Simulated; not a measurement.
# Pd6Yb2B2, PBE +U: a self-consistent calculation at fixed positions

Program: an electronic-structure code (development build), plane waves with its own PAW datasets. The cell is strained, with displaced atoms. It was generated, and needn't be a real material.

## Input

Lengths are in Å, energies in eV and positions fractional. Keys for the starting density, mixing and convergence are left out.

```yaml
crystal:
  lattice:
    - [8.094597, 4.8e-05, -0.005304]
    - [2.4e-05, 4.043499, 0.001233]
    - [-0.002652, 0.001233, 4.047972]
  atoms:
    - { symbol: Pd, position: [0.010782, 0.494103, 0.502788] }
    - { symbol: Pd, position: [0.504914, 0.514302, 0.514837] }
    - { symbol: Pd, position: [0.251832, 0.999553, 0.503195] }
    - { symbol: Pd, position: [0.758521, 0.989911, 0.499852] }
    - { symbol: Pd, position: [0.253082, 0.504513, 0.977349] }
    - { symbol: Pd, position: [0.74385, 0.523468, 0.005992] }
    - { symbol: Yb, position: [0.012397, 0.984474, 0.019395] }
    - { symbol: Yb, position: [0.499006, 0.000431, 0.999345] }
    - { symbol: B, position: [0.258652, 0.499033, 0.503223] }
    - { symbol: B, position: [0.7509, 0.510153, 0.515133] }
kpoints:
  mp_grid: { grid: [3, 5, 5], shift: [0.0, 0.0, 0.5] }
magnetization:
  spin_polarized: true
scf:
  occupations: { method: fermi_dirac }
hamiltonian:
  pseudopotentials: { kind: paw }
  xc: pbe
  hubbard:
    projectors: all-electron-ortho-atomic
    sites:
      - { species: Pd, l: d, u_eff: 1.23 }
      - { species: Yb, l: f, u_eff: 5.4 }
basis:
  ecutwfc: 420
```

## Result

- Free energy: -69737.8876 eV per cell, -6973.7888 eV per atom (its zero depends on the PAW datasets)
- Energy extrapolated to zero smearing: -69737.7848 eV per cell
- Valence electrons: 162
- k-points at the start of the run: 38
- Spin: collinear, with every site's spin moment under 0.01 μB

Electrons near each atom are the smooth valence density's integral over a sphere (radii in Å: Pd 1.40, Yb 1.40, B 1.15). The spheres may overlap, only waves up to 11 Å⁻¹ are summed, and the values aren't ionic charges.

| Atom | Electrons |
|---|---|
| Pd 1 | 17.79 |
| Pd 2 | 17.88 |
| Pd 3 | 17.87 |
| Pd 4 | 17.81 |
| Pd 5 | 17.89 |
| Pd 6 | 17.81 |
| Yb 7 | 22.46 |
| Yb 8 | 22.46 |
| B 9 | 3.81 |
| B 10 | 3.71 |

Long-wave Fourier components of the smooth valence density, as its integral over the cell times exp(-iG·r), in electrons:

| h k l | d, Å | Re | Im |
|---|---|---|---|
| 1 0 0 | 8.095 | -0.50 | -2.54 |
| 0 0 1 | 4.048 | 6.16 | 1.27 |
| 2 0 0 | 4.047 | 6.14 | -3.99 |
| 0 1 0 | 4.043 | 6.48 | 6.08 |
| 1 0 -1 | 3.622 | -3.81 | 2.43 |
| 1 0 1 | 3.619 | 0.87 | -4.21 |
| 1 1 0 | 3.617 | -1.19 | -0.83 |
| 1 -1 0 | 3.617 | 3.68 | -1.04 |
| 2 0 -1 | 2.864 | 12.5 | 0.07 |
| 0 1 1 | 2.862 | 12.3 | -2.18 |
| 2 1 0 | 2.861 | 12.4 | 0.97 |
| 2 -1 0 | 2.861 | 11.8 | 2.33 |
| 2 0 1 | 2.860 | 11.9 | -4.30 |
| 0 1 -1 | 2.860 | 12.1 | 6.31 |

This state isn't known to be the ground state.
